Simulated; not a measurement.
# CsP3Zn3, PBE: a self-consistent calculation at fixed positions

Program: an electronic-structure code (development build), plane waves with its own PAW datasets. The cell is a crystal's, with a point defect. It was generated, and needn't be a real material.

## Input

Lengths are in Å, energies in eV and positions fractional. Keys for the starting density, mixing and convergence are left out.

```yaml
crystal:
  lattice:
    - [4.128344, 0.006621, -0.014853]
    - [0.006621, 4.103315, -0.003244]
    - [-0.037568, -0.008204, 10.411315]
  atoms:
    - { symbol: Cs, position: [0.009176, 0.012678, 0.509358] }
    - { symbol: P, position: [0.478559, 0.494092, 0.280625] }
    - { symbol: P, position: [0.505134, 0.523818, 0.727108] }
    - { symbol: P, position: [0.992583, 0.002049, 0.99985] }
    - { symbol: Zn, position: [0.495096, 0.006632, 0.151701] }
    - { symbol: Zn, position: [0.979052, 0.494199, 0.851878] }
    - { symbol: Zn, position: [0.484983, 0.010674, 0.842268] }
kpoints:
  mp_grid: { grid: [4, 5, 2], shift: [0.0, 0.0, 0.0] }
magnetization:
  spin_polarized: false
scf:
  occupations: { method: fermi_dirac }
  lower_state_search: "off"
hamiltonian:
  pseudopotentials: { kind: paw }
  xc: pbe
basis:
  ecutwfc: 420
```

## Result

- Free energy: -17895.3609 eV per cell, -2556.4801 eV per atom (its zero depends on the PAW datasets)
- Energy extrapolated to zero smearing: -17895.2855 eV per cell
- Valence electrons: 60
- k-points at the start of the run: 22
- Spin: not polarised

Electrons near each atom are the smooth valence density's integral over a sphere (radii in Å: Cs 1.40, P 1.39, Zn 1.40). The spheres may overlap, only waves up to 11 Å⁻¹ are summed, and the values aren't ionic charges.

| Atom | Electrons |
|---|---|
| Cs 1 | 6.69 |
| P 2 | 4.15 |
| P 3 | 4.55 |
| P 4 | 4.41 |
| Zn 5 | 11.18 |
| Zn 6 | 11.32 |
| Zn 7 | 11.31 |

Long-wave Fourier components of the smooth valence density, as its integral over the cell times exp(-iG·r), in electrons:

| h k l | d, Å | Re | Im |
|---|---|---|---|
| 0 0 1 | 10.411 | 15.0 | 9.98 |
| 0 0 2 | 5.206 | -7.91 | 9.28 |
| 1 0 0 | 4.128 | -7.90 | -0.38 |
| 0 1 0 | 4.103 | 11.3 | -1.48 |
| 1 0 -1 | 3.847 | -4.86 | -6.97 |
| 1 0 1 | 3.828 | -6.69 | 8.01 |
| 0 1 -1 | 3.820 | 4.15 | 6.64 |
| 0 1 1 | 3.816 | 4.14 | -7.64 |
| 0 0 3 | 3.470 | -25.3 | 2.55 |
| 1 0 -2 | 3.246 | 13.8 | -7.86 |
| 0 1 -2 | 3.225 | 4.78 | 9.05 |
| 1 0 2 | 3.223 | 12.7 | 8.17 |
| 0 1 2 | 3.220 | 5.92 | -9.20 |
| 1 1 0 | 2.915 | -17.0 | -1.89 |

This state isn't known to be the ground state.
